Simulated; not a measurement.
# Os2NdB2, PBE0: a self-consistent calculation at fixed positions

Program: an electronic-structure code (development build), plane waves with its own PAW datasets. The cell is a known structure type with other elements put in, at an estimated volume. It was generated, and needn't be a real material.

## Input

Lengths are in Å, energies in eV and positions fractional. Keys for the starting density, mixing and convergence are left out.

```yaml
crystal:
  lattice:
    - [0.0, 3.885293, 0.0]
    - [3.885293, 0.0, 0.0]
    - [1.942646, 1.942646, -4.514341]
  atoms:
    - { symbol: Os, position: [0.75, 0.25, 0.5] }
    - { symbol: Os, position: [0.25, 0.75, 0.5] }
    - { symbol: Nd, position: [0.0, 0.0, 0.0] }
    - { symbol: B, position: [0.375, 0.375, 0.25] }
    - { symbol: B, position: [0.625, 0.625, 0.75] }
kpoints:
  mp_grid: { grid: [3, 3, 3], shift: [0, 0, 0] }
magnetization:
  spin_polarized: false
scf:
  occupations: { method: fermi_dirac }
hamiltonian:
  pseudopotentials: { kind: paw }
  xc: pbe0
basis:
  ecutwfc: 420
```

## Result

The hybrid ran on the mesh above. Its free energy and density were then corrected to a 5×5×4 mesh, by adding the change that a PBE run showed between the two meshes.

- Free energy: -30408.8074 eV per cell, -6081.7615 eV per atom (its zero depends on the PAW datasets)
- Valence electrons: 52
- Spin: not polarised

Electrons near each atom are the smooth valence density's integral over a sphere (radii in Å: Os 1.40, Nd 1.40, B 1.15). The spheres may overlap, only waves up to 11 Å⁻¹ are summed, and the values aren't ionic charges.

| Atom | Electrons |
|---|---|
| Os 1 | 15.26 |
| Os 2 | 15.26 |
| Nd 3 | 11.64 |
| B 4 | 2.94 |
| B 5 | 2.94 |

Long-wave Fourier components of the smooth valence density, as its integral over the cell times exp(-iG·r), in electrons:

| h k l | d, Å | Re | Im |
|---|---|---|---|
| 0 0 1 | 4.514 | -15.1 | 0.00 |
| 0 1 0 | 3.569 | 5.45 | 0.00 |
| 0 1 1 | 3.569 | 5.45 | 0.00 |
| 1 0 0 | 3.569 | 5.48 | 0.00 |
| 1 0 1 | 3.569 | 5.48 | 0.00 |
| 1 1 1 | 2.747 | -8.40 | 0.00 |
| 1 -1 0 | 2.747 | -8.36 | 0.00 |
| 0 1 2 | 2.379 | 5.66 | 0.00 |
| 0 1 -1 | 2.379 | 5.66 | 0.00 |
| 1 0 2 | 2.379 | 5.66 | 0.00 |
| 1 0 -1 | 2.379 | 5.66 | 0.00 |
| 1 1 0 | 2.347 | 17.7 | 0.00 |
| 1 1 2 | 2.347 | 17.7 | 0.00 |
| 1 -1 1 | 2.347 | 17.6 | 0.00 |

A later search on this cell and these settings reached a lower state, so the state above isn't the ground state.
